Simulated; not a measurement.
# Se4Al2Mn, PBE: a self-consistent calculation at fixed positions

Program: an electronic-structure code (development build), plane waves with its own PAW datasets. The cell is a known structure type with other elements put in, then strained and with its atoms displaced. It was generated, and needn't be a real material.

## Input

Lengths are in Å, energies in eV and positions fractional. Keys for the starting density, mixing and convergence are left out.

```yaml
crystal:
  lattice:
    - [-0.007684, 5.498491, -0.02693]
    - [5.239637, -0.007684, 0.044047]
    - [2.571937, 2.772329, -5.724051]
  atoms:
    - { symbol: Se, position: [0.342288, 0.390751, 0.741847] }
    - { symbol: Se, position: [0.61525, 0.085651, 0.264903] }
    - { symbol: Se, position: [0.910618, 0.858092, 0.744394] }
    - { symbol: Se, position: [0.134226, 0.642436, 0.258536] }
    - { symbol: Al, position: [0.749743, 0.241974, 0.495483] }
    - { symbol: Mn, position: [0.993889, 0.999282, 0.000347] }
    - { symbol: Al, position: [0.488369, 0.50224, 0.001515] }
kpoints:
  mp_grid: { grid: [4, 4, 3], shift: [0.5, 0.5, 0.0] }
magnetization:
  spin_polarized: false
scf:
  occupations: { method: fermi_dirac }
  lower_state_search: "off"
hamiltonian:
  pseudopotentials: { kind: paw }
  xc: pbe
basis:
  ecutwfc: 420
```

## Result

- Free energy: -26852.8493 eV per cell, -3836.1213 eV per atom (its zero depends on the PAW datasets)
- Energy extrapolated to zero smearing: -26852.7139 eV per cell
- Valence electrons: 85
- k-points at the start of the run: 24
- Spin: not polarised

Electrons near each atom are the smooth valence density's integral over a sphere (radii in Å: Se 1.40, Al 1.40, Mn 1.40). The spheres may overlap, only waves up to 11 Å⁻¹ are summed, and the values aren't ionic charges.

| Atom | Electrons |
|---|---|
| Se 1 | 15.10 |
| Se 2 | 15.15 |
| Se 3 | 15.10 |
| Se 4 | 15.13 |
| Al 5 | 2.10 |
| Mn 6 | 14.65 |
| Al 7 | 2.11 |

Long-wave Fourier components of the smooth valence density, as its integral over the cell times exp(-iG·r), in electrons:

| h k l | d, Å | Re | Im |
|---|---|---|---|
| 0 0 1 | 5.732 | 10.1 | -0.05 |
| 1 0 1 | 4.976 | 14.8 | 4.08 |
| 1 0 0 | 4.939 | 14.3 | -3.42 |
| 0 1 0 | 4.794 | 12.5 | 4.21 |
| 0 1 1 | 4.736 | 12.4 | -3.42 |
| 1 -1 0 | 3.798 | 10.6 | 1.91 |
| 1 1 1 | 3.788 | 11.3 | -0.57 |
| 1 -1 1 | 3.193 | 14.5 | 44.1 |
| 1 1 0 | 3.167 | 10.4 | 44.8 |
| 1 1 2 | 3.153 | 11.9 | -43.8 |
| 1 0 2 | 3.152 | 6.61 | 4.36 |
| 1 -1 -1 | 3.140 | 10.7 | -43.3 |
| 1 0 -1 | 3.124 | 8.10 | -4.26 |
| 0 1 -1 | 3.111 | 8.41 | 4.80 |

This state isn't known to be the ground state.
